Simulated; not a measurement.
# Pb2SbTl, PBE: a self-consistent calculation at fixed positions

Program: an electronic-structure code (development build), plane waves with its own PAW datasets. The cell is a known structure type with other elements put in, at an estimated volume. It was generated, and needn't be a real material.

## Input

Lengths are in Å, energies in eV and positions fractional. Keys for the starting density, mixing and convergence are left out.

```yaml
crystal:
  lattice:
    - [2.205292, 3.819676, 0.0]
    - [-2.205292, 3.819676, 0.0]
    - [0.0, -2.546447, 7.742365]
  atoms:
    - { symbol: Pb, position: [0.243, 0.243, 0.729] }
    - { symbol: Pb, position: [0.757, 0.757, 0.271] }
    - { symbol: Sb, position: [0.5, 0.5, 0.5] }
    - { symbol: Tl, position: [0.0, 0.0, 0.0] }
kpoints:
  mp_grid: { grid: [5, 5, 3], shift: [0.5, 0.5, 0.0] }
magnetization:
  spin_polarized: false
scf:
  occupations: { method: fermi_dirac }
  lower_state_search: "off"
hamiltonian:
  pseudopotentials: { kind: paw }
  xc: pbe
basis:
  ecutwfc: 420
```

## Result

- Free energy: -41741.0693 eV per cell, -10435.2673 eV per atom (its zero depends on the PAW datasets)
- Energy extrapolated to zero smearing: -41741.0235 eV per cell
- Valence electrons: 56
- k-points at the start of the run: 24
- Spin: not polarised

Electrons near each atom are the smooth valence density's integral over a sphere (radii in Å: Pb 1.40, Sb 1.40, Tl 1.40). The spheres may overlap, only waves up to 11 Å⁻¹ are summed, and the values aren't ionic charges.

| Atom | Electrons |
|---|---|
| Pb 1 | 11.98 |
| Pb 2 | 11.98 |
| Sb 3 | 13.09 |
| Tl 4 | 11.24 |

Long-wave Fourier components of the smooth valence density, as its integral over the cell times exp(-iG·r), in electrons:

| h k l | d, Å | Re | Im |
|---|---|---|---|
| 0 0 1 | 7.742 | -5.31 | 0.00 |
| 0 0 2 | 3.871 | 1.32 | 0.00 |
| 1 0 0 | 3.769 | -1.20 | 0.00 |
| 0 1 0 | 3.769 | -1.20 | 0.00 |
| 1 1 -1 | 3.769 | -1.22 | 0.00 |
| 1 0 -1 | 3.628 | 0.79 | 0.00 |
| 0 1 -1 | 3.628 | 0.79 | 0.00 |
| 1 1 0 | 3.628 | 0.80 | 0.00 |
| 1 0 1 | 3.191 | 32.2 | 0.00 |
| 0 1 1 | 3.191 | 32.2 | 0.00 |
| 1 1 -2 | 3.191 | 32.2 | 0.00 |
| 0 1 -2 | 2.950 | 1.21 | 0.00 |
| 1 0 -2 | 2.950 | 1.21 | 0.00 |
| 1 1 1 | 2.950 | 1.19 | 0.00 |

This state isn't known to be the ground state.
